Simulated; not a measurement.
# Mn2La2Bi4, a composed functional: a self-consistent calculation at fixed positions

Program: an electronic-structure code (development build), plane waves with its own PAW datasets. The cell is a known structure type with other elements put in, at an estimated volume. It was generated, and needn't be a real material.

## Input

Lengths are in Å, energies in eV and positions fractional. Keys for the starting density, mixing and convergence are left out.

```yaml
crystal:
  lattice:
    - [0.0, 4.627654, 0.0]
    - [4.627654, 0.0, 0.0]
    - [2.313827, 2.313827, -11.685332]
  atoms:
    - { symbol: Mn, position: [0.75, 0.25, 0.5] }
    - { symbol: Mn, position: [0.25, 0.75, 0.5] }
    - { symbol: La, position: [0.1143, 0.1143, 0.7714] }
    - { symbol: La, position: [0.8857, 0.8857, 0.2286] }
    - { symbol: Bi, position: [0.3265, 0.3265, 0.347] }
    - { symbol: Bi, position: [0.6735, 0.6735, 0.653] }
    - { symbol: Bi, position: [0.5, 0.0, 0.0] }
    - { symbol: Bi, position: [0.0, 0.5, 0.0] }
kpoints:
  mp_grid: { grid: [4, 4, 2], shift: [0.0, 0.0, 0.0] }
magnetization:
  spin_polarized: false
scf:
  occupations: { method: fermi_dirac }
  lower_state_search: "off"
hamiltonian:
  pseudopotentials: { kind: paw }
  xc: { exchange: { b88: 0.44, pbe: 0.56 }, correlation: pbe }
basis:
  ecutwfc: 420
```

## Result

- Free energy: -69989.8007 eV per cell, -8748.7251 eV per atom (its zero depends on the PAW datasets)
- Energy extrapolated to zero smearing: -69989.5592 eV per cell
- Valence electrons: 112
- k-points at the start of the run: 14
- Spin: not polarised

Electrons near each atom are the smooth valence density's integral over a sphere (radii in Å: Mn 1.40, La 1.40, Bi 1.40). The spheres may overlap, only waves up to 11 Å⁻¹ are summed, and the values aren't ionic charges.

| Atom | Electrons |
|---|---|
| Mn 1 | 14.00 |
| Mn 2 | 14.00 |
| La 3 | 8.11 |
| La 4 | 8.11 |
| Bi 5 | 12.90 |
| Bi 6 | 12.90 |
| Bi 7 | 12.87 |
| Bi 8 | 12.87 |

Long-wave Fourier components of the smooth valence density, as its integral over the cell times exp(-iG·r), in electrons:

| h k l | d, Å | Re | Im |
|---|---|---|---|
| 0 0 1 | 11.685 | -14.3 | 0.00 |
| 0 0 2 | 5.843 | 27.8 | 0.00 |
| 0 1 0 | 4.540 | -0.24 | 0.00 |
| 0 1 1 | 4.540 | -0.24 | 0.00 |
| 1 0 0 | 4.540 | -0.24 | 0.00 |
| 1 0 1 | 4.540 | -0.24 | 0.00 |
| 0 1 2 | 3.979 | 13.7 | 0.00 |
| 0 1 -1 | 3.979 | 13.7 | 0.00 |
| 1 0 2 | 3.979 | 13.7 | 0.00 |
| 1 0 -1 | 3.979 | 13.7 | 0.00 |
| 0 0 3 | 3.895 | 11.0 | 0.00 |
| 0 1 3 | 3.289 | -19.8 | 0.00 |
| 0 1 -2 | 3.289 | -19.8 | 0.00 |
| 1 0 3 | 3.289 | -19.8 | 0.00 |

This state isn't known to be the ground state.
